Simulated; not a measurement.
# Tl3La3Mg3, a composed functional: a self-consistent calculation at fixed positions

Program: an electronic-structure code (development build), plane waves with its own PAW datasets. The cell is a known structure type with other elements put in, at an estimated volume. It was generated, and needn't be a real material.

## Input

Lengths are in Å, energies in eV and positions fractional. Keys for the starting density, mixing and convergence are left out.

```yaml
crystal:
  lattice:
    - [3.86236, 6.689804, 0.0]
    - [-3.86236, 6.689804, 0.0]
    - [0.0, 0.0, 4.733128]
  atoms:
    - { symbol: Tl, position: [0.3333, 0.3334, 0.5] }
    - { symbol: Tl, position: [0.6667, 0.6666, 0.5] }
    - { symbol: La, position: [0.5712, 0.4288, 0.0] }
    - { symbol: La, position: [0.4288, 0.0, 0.0] }
    - { symbol: La, position: [0.0, 0.5712, 0.0] }
    - { symbol: Tl, position: [0.0, 0.0, 0.0] }
    - { symbol: Mg, position: [0.2442, 0.7558, 0.5] }
    - { symbol: Mg, position: [0.7558, 0.0, 0.5] }
    - { symbol: Mg, position: [0.0, 0.2442, 0.5] }
kpoints:
  mp_grid: { grid: [3, 3, 4], shift: [0.0, 0.0, 0.5] }
magnetization:
  spin_polarized: false
scf:
  occupations: { method: fermi_dirac, width: 0.0502 }
  lower_state_search: "off"
hamiltonian:
  pseudopotentials: { kind: paw }
  xc: { exchange: { pbe: 0.44, rpw86: 0.56 }, correlation: pbe }
basis:
  ecutwfc: 420
```

## Result

- Free energy: -59107.8258 eV per cell, -6567.5362 eV per atom (its zero depends on the PAW datasets)
- Energy extrapolated to zero smearing: -59107.8171 eV per cell
- Valence electrons: 102
- k-points at the start of the run: 8
- Spin: not polarised

Electrons near each atom are the smooth valence density's integral over a sphere (radii in Å: Tl 1.40, La 1.40, Mg 1.40). The spheres may overlap, only waves up to 11 Å⁻¹ are summed, and the values aren't ionic charges.

| Atom | Electrons |
|---|---|
| Tl 1 | 11.52 |
| Tl 2 | 11.52 |
| La 3 | 8.21 |
| La 4 | 8.21 |
| La 5 | 8.21 |
| Tl 6 | 11.45 |
| Mg 7 | 8.94 |
| Mg 8 | 8.94 |
| Mg 9 | 8.94 |

Long-wave Fourier components of the smooth valence density, as its integral over the cell times exp(-iG·r), in electrons:

| h k l | d, Å | Re | Im |
|---|---|---|---|
| 1 1 0 | 6.690 | 2.73 | 0.00 |
| 1 0 0 | 6.690 | 2.73 | 0.00 |
| 0 1 0 | 6.690 | 2.72 | 0.00 |
| 0 0 1 | 4.733 | -14.2 | 0.00 |
| 1 0 1 | 3.864 | 4.45 | 0.00 |
| 1 0 -1 | 3.864 | 4.45 | 0.00 |
| 1 1 1 | 3.864 | 4.45 | 0.00 |
| 1 1 -1 | 3.864 | 4.45 | 0.00 |
| 0 1 1 | 3.864 | 4.46 | 0.00 |
| 0 1 -1 | 3.864 | 4.46 | 0.00 |
| 2 1 0 | 3.862 | 12.3 | -5.79 |
| 1 2 0 | 3.862 | 12.3 | 5.79 |
| 1 -1 0 | 3.862 | 12.3 | 5.79 |
| 2 2 0 | 3.345 | 3.10 | 0.00 |

This state isn't known to be the ground state.
